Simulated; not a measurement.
# PbO6Li8, PBEsol: a self-consistent calculation at fixed positions

Program: an electronic-structure code (development build), plane waves with its own PAW datasets. The cell is strained, with displaced atoms. It was generated, and needn't be a real material.

## Input

Lengths are in Å, energies in eV and positions fractional. Keys for the starting density, mixing and convergence are left out.

```yaml
crystal:
  lattice:
    - [5.346978, -0.027279, -0.023553]
    - [-2.697113, 4.956437, 0.027771]
    - [-0.006388, -3.277835, 5.116367]
  atoms:
    - { symbol: Pb, position: [0.009039, 0.990054, 0.008728] }
    - { symbol: O, position: [0.425786, 0.133192, 0.260153] }
    - { symbol: O, position: [0.118518, 0.52955, 0.233893] }
    - { symbol: O, position: [0.783418, 0.871521, 0.233786] }
    - { symbol: O, position: [0.653756, 0.878337, 0.763951] }
    - { symbol: O, position: [0.941711, 0.482563, 0.70981] }
    - { symbol: O, position: [0.216995, 0.163588, 0.735937] }
    - { symbol: Li, position: [0.340034, 0.718493, 0.074055] }
    - { symbol: Li, position: [0.672421, 0.314832, 0.980038] }
    - { symbol: Li, position: [0.465985, 0.593868, 0.391066] }
    - { symbol: Li, position: [0.774478, 0.274639, 0.38462] }
    - { symbol: Li, position: [0.080854, 0.883544, 0.377358] }
    - { symbol: Li, position: [0.518958, 0.420162, 0.658694] }
    - { symbol: Li, position: [0.19997, 0.71546, 0.59876] }
    - { symbol: Li, position: [0.914368, 0.124048, 0.655451] }
kpoints:
  mp_grid: { grid: [4, 4, 4], shift: [0.0, 0.5, 0.5] }
magnetization:
  spin_polarized: false
scf:
  occupations: { method: fermi_dirac }
  lower_state_search: "off"
hamiltonian:
  pseudopotentials: { kind: paw }
  xc: pbesol
basis:
  ecutwfc: 420
```

## Result

- Free energy: -16751.7912 eV per cell, -1116.7861 eV per atom (its zero depends on the PAW datasets)
- Energy extrapolated to zero smearing: -16751.7912 eV per cell
- Valence electrons: 74
- k-points at the start of the run: 32
- Spin: not polarised

Electrons near each atom are the smooth valence density's integral over a sphere (radii in Å: Pb 1.40, O 0.95, Li 1.40). The spheres may overlap, only waves up to 11 Å⁻¹ are summed, and the values aren't ionic charges.

| Atom | Electrons |
|---|---|
| Pb 1 | 12.37 |
| O 2 | 5.67 |
| O 3 | 5.68 |
| O 4 | 5.73 |
| O 5 | 5.71 |
| O 6 | 5.68 |
| O 7 | 5.70 |
| Li 8 | 3.89 |
| Li 9 | 2.84 |
| Li 10 | 3.62 |
| Li 11 | 5.15 |
| Li 12 | 4.60 |
| Li 13 | 3.77 |
| Li 14 | 4.05 |
| Li 15 | 5.54 |

Long-wave Fourier components of the smooth valence density, as its integral over the cell times exp(-iG·r), in electrons:

| h k l | d, Å | Re | Im |
|---|---|---|---|
| 0 0 1 | 5.127 | 4.65 | -0.82 |
| 0 1 -1 | 4.697 | 6.05 | 2.98 |
| 1 -1 0 | 4.528 | 6.38 | 1.44 |
| 1 0 0 | 4.475 | 11.8 | -0.37 |
| 0 1 0 | 4.170 | 10.3 | 0.17 |
| 1 0 -1 | 4.008 | 8.57 | -1.67 |
| 1 -1 1 | 4.005 | 6.16 | 3.38 |
| 0 1 -2 | 3.025 | 1.86 | -0.66 |
| 1 -1 -1 | 2.998 | 7.85 | -2.22 |
| 1 0 1 | 2.965 | 2.33 | 2.84 |
| 1 -2 1 | 2.817 | -8.42 | -1.53 |
| 1 1 -1 | 2.793 | -7.38 | 3.52 |
| 2 -1 0 | 2.673 | -5.16 | 2.11 |
| 0 1 1 | 2.619 | 10.9 | 0.08 |

This state isn't known to be the ground state.
